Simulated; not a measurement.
# SrO6GeTe, HSE06: a self-consistent calculation at fixed positions

Program: an electronic-structure code (development build), plane waves with its own PAW datasets. The cell is strained, with displaced atoms. It was generated, and needn't be a real material.

## Input

Lengths are in Å, energies in eV and positions fractional. Keys for the starting density, mixing and convergence are left out.

```yaml
crystal:
  lattice:
    - [2.489657, 4.315975, -0.050636]
    - [-2.462381, 4.300227, -0.029612]
    - [-0.022428, -0.049425, 5.340988]
  atoms:
    - { symbol: Sr, position: [0.004216, 0.009499, 0.98367] }
    - { symbol: O, position: [0.364156, 0.634856, 0.31076] }
    - { symbol: O, position: [0.009497, 0.394294, 0.315761] }
    - { symbol: O, position: [0.616301, 0.988583, 0.306288] }
    - { symbol: O, position: [0.006348, 0.601587, 0.683879] }
    - { symbol: O, position: [0.629222, 0.38877, 0.690027] }
    - { symbol: O, position: [0.363126, 0.993726, 0.683932] }
    - { symbol: Ge, position: [0.642619, 0.679029, 0.483411] }
    - { symbol: Te, position: [0.328489, 0.319963, 0.489717] }
kpoints:
  mp_grid: { grid: [3, 3, 2], shift: [0, 0, 0] }
magnetization:
  spin_polarized: false
scf:
  occupations: { method: cold, width: 0.0365 }
hamiltonian:
  pseudopotentials: { kind: paw }
  xc: hse06
basis:
  ecutwfc: 420
```

## Result

The hybrid ran on the mesh above. Its free energy and density were then corrected to a 4×4×4 mesh, by adding the change that a PBE run showed between the two meshes.

- Free energy: -18229.6441 eV per cell, -2025.5160 eV per atom (its zero depends on the PAW datasets)
- Valence electrons: 76
- k-points at the start of the run: 10
- Spin: not polarised

Electrons near each atom are the smooth valence density's integral over a sphere (radii in Å: Sr 1.40, O 0.95, Ge 1.40, Te 1.40). The spheres may overlap, only waves up to 11 Å⁻¹ are summed, and the values aren't ionic charges.

| Atom | Electrons |
|---|---|
| Sr 1 | 8.03 |
| O 2 | 5.92 |
| O 3 | 6.06 |
| O 4 | 5.96 |
| O 5 | 5.90 |
| O 6 | 5.83 |
| O 7 | 5.92 |
| Ge 8 | 15.35 |
| Te 9 | 16.33 |

Long-wave Fourier components of the smooth valence density, as the integral over the cell of the density times exp(-iG·r), in electrons:

| h k l | d, Å | Re | Im |
|---|---|---|---|
| 0 0 1 | 5.340 | -30.0 | -1.33 |
| 1 1 0 | 4.308 | -10.6 | -2.43 |
| 1 0 0 | 4.305 | -9.78 | -2.88 |
| 0 1 0 | 4.282 | -8.70 | 0.25 |
| 1 1 -1 | 3.384 | 16.5 | -1.27 |
| 1 0 -1 | 3.379 | 17.3 | -0.40 |
| 0 1 -1 | 3.344 | 14.3 | -1.31 |
| 0 1 1 | 3.337 | 17.1 | -0.11 |
| 1 0 1 | 3.325 | 16.9 | 3.23 |
| 1 1 1 | 3.323 | 18.5 | 3.50 |
| 0 0 2 | 2.670 | 3.11 | 3.37 |
| 2 1 0 | 2.491 | 8.18 | 3.34 |
| 1 2 0 | 2.478 | 10.2 | 0.70 |
| 1 -1 0 | 2.476 | 7.59 | 2.02 |

This state isn't known to be the ground state.
